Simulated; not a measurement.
# TbB2Co3, PBE: a self-consistent calculation at fixed positions

Program: an electronic-structure code (development build), plane waves with its own PAW datasets. The cell is strained, with displaced atoms. It was generated, and needn't be a real material.

## Input

Lengths are in Å, energies in eV and positions fractional. Keys for the starting density, mixing and convergence are left out.

```yaml
crystal:
  lattice:
    - [5.06018, -0.006047, -0.061199]
    - [-2.535327, 4.410175, 0.000424]
    - [-0.036491, -0.020776, 3.055052]
  atoms:
    - { symbol: Tb, position: [0.009366, 0.99608, 0.009439] }
    - { symbol: B, position: [0.329329, 0.661722, 0.999387] }
    - { symbol: B, position: [0.67531, 0.331816, 0.028784] }
    - { symbol: Co, position: [0.506306, 0.002711, 0.496526] }
    - { symbol: Co, position: [0.514244, 0.509955, 0.503517] }
    - { symbol: Co, position: [0.023427, 0.520184, 0.504088] }
kpoints:
  mp_grid: { grid: [4, 4, 6], shift: [0.5, 0.5, 0.5] }
magnetization:
  spin_polarized: true
scf:
  occupations: { method: gaussian, width: 0.2949 }
hamiltonian:
  pseudopotentials: { kind: paw }
  xc: pbe
basis:
  ecutwfc: 420
```

## Result

- Free energy: -25636.8771 eV per cell, -4272.8128 eV per atom (its zero depends on the PAW datasets)
- Energy extrapolated to zero smearing: -25636.7226 eV per cell
- Valence electrons: 76
- k-points at the start of the run: 48
- Spin: collinear
- Total spin moment of the cell: about 6.3 μB

Electrons near each atom are the smooth valence density's integral over a sphere (radii in Å: Tb 1.40, B 1.15, Co 1.39). The spheres may overlap, only waves up to 11 Å⁻¹ are summed, and the values aren't ionic charges. The spin moments are the program's own, from other spheres that don't overlap.

| Atom | Electrons | Spin moment, μB |
|---|---|---|
| Tb 1 | 16.83 | 5.96 |
| B 2 | 2.96 | -0.01 |
| B 3 | 2.89 | -0.01 |
| Co 4 | 17.21 | 0.11 |
| Co 5 | 17.18 | 0.12 |
| Co 6 | 17.31 | 0.08 |

Long-wave Fourier components of the smooth valence density, as its integral over the cell times exp(-iG·r), in electrons:

| h k l | d, Å | Re | Im |
|---|---|---|---|
| 0 1 0 | 4.407 | -2.03 | 2.85 |
| 1 -1 0 | 4.393 | -2.29 | -0.91 |
| 1 0 0 | 4.383 | -2.10 | -1.10 |
| 0 0 1 | 3.054 | -23.7 | -0.64 |
| 1 -2 0 | 2.543 | 0.26 | -0.33 |
| 1 0 -1 | 2.539 | 20.3 | -0.18 |
| 1 1 0 | 2.538 | 0.68 | 1.74 |
| 2 -1 0 | 2.530 | 0.45 | 1.06 |
| 0 1 -1 | 2.526 | 20.4 | -0.44 |
| 1 -1 -1 | 2.524 | 20.4 | -0.68 |
| 0 1 1 | 2.494 | 19.8 | -2.99 |
| 1 -1 1 | 2.491 | 19.8 | -1.20 |
| 1 0 1 | 2.474 | 20.3 | -0.57 |
| 0 2 0 | 2.203 | 38.3 | -3.86 |

This state isn't known to be the ground state. An open f shell has many self-consistent states, and a run often ends in a higher one.
